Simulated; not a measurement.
# Fe4MnIn, HSE06: a self-consistent calculation at fixed positions

Program: an electronic-structure code (development build), plane waves with its own PAW datasets. The cell is a known structure type with other elements put in, at an estimated volume. It was generated, and needn't be a real material.

## Input

Lengths are in Å, energies in eV and positions fractional. Keys for the starting density, mixing and convergence are left out.

```yaml
crystal:
  lattice:
    - [0.0, 3.37554811, 3.37554811]
    - [3.37554811, 0.0, 3.37554811]
    - [3.37554811, 3.37554811, 0.0]
  atoms:
    - { symbol: Fe, position: [0.625, 0.625, 0.625], spin: 4.0 }
    - { symbol: Fe, position: [0.125, 0.625, 0.625], spin: 4.0 }
    - { symbol: Fe, position: [0.625, 0.625, 0.125], spin: 4.0 }
    - { symbol: Fe, position: [0.625, 0.125, 0.625], spin: 4.0 }
    - { symbol: Mn, position: [0.0, 0.0, 0.0], spin: 4.5 }
    - { symbol: In, position: [0.25, 0.25, 0.25] }
kpoints:
  mp_grid: { grid: [5, 5, 5], shift: [0, 0, 0] }
magnetization:
  spin_polarized: true
scf:
  occupations: { method: gaussian, width: 0.107 }
hamiltonian:
  pseudopotentials: { kind: paw }
  xc: hse06
basis:
  ecutwfc: 420
```

## Result

- Free energy: -27414.7224 eV per cell, -4569.1204 eV per atom (its zero depends on the PAW datasets)
- Energy extrapolated to zero smearing: -27414.7154 eV per cell
- Valence electrons: 92
- k-points at the start of the run: 10
- Spin: collinear
- Total spin moment of the cell: about 14.3 μB

Electrons near each atom are the smooth valence density's integral over a sphere (radii in Å: Fe 1.40, Mn 1.40, In 1.40). The spheres may overlap, only waves up to 11 Å⁻¹ are summed, and the values aren't ionic charges. The spin moments are the program's own, from other spheres that don't overlap.

| Atom | Electrons | Spin moment, μB |
|---|---|---|
| Fe 1 | 16.10 | 2.86 |
| Fe 2 | 16.10 | 2.86 |
| Fe 3 | 16.10 | 2.86 |
| Fe 4 | 16.10 | 2.86 |
| Mn 5 | 14.34 | 3.87 |
| In 6 | 11.81 | -0.17 |

Long-wave Fourier components of the smooth valence density, as its integral over the cell times exp(-iG·r), in electrons:

| h k l | d, Å | Re | Im |
|---|---|---|---|
| 1 1 1 | 3.898 | -6.49 | -9.19 |
| 0 0 1 | 3.898 | -6.49 | 9.19 |
| 0 1 0 | 3.898 | -6.49 | 9.19 |
| 1 0 0 | 3.898 | -6.49 | 9.19 |
| 0 1 1 | 3.376 | 2.76 | 0.00 |
| 1 0 1 | 3.376 | 2.76 | 0.00 |
| 1 1 0 | 3.376 | 2.76 | 0.00 |
| 1 1 2 | 2.387 | 14.9 | 0.00 |
| 1 2 1 | 2.387 | 14.9 | 0.00 |
| 1 -1 0 | 2.387 | 14.9 | 0.00 |
| 2 1 1 | 2.387 | 14.9 | 0.00 |
| 0 1 -1 | 2.387 | 14.9 | 0.00 |
| 1 0 -1 | 2.387 | 14.9 | 0.00 |
| 2 2 1 | 2.035 | 19.6 | -16.9 |

This state isn't known to be the ground state.
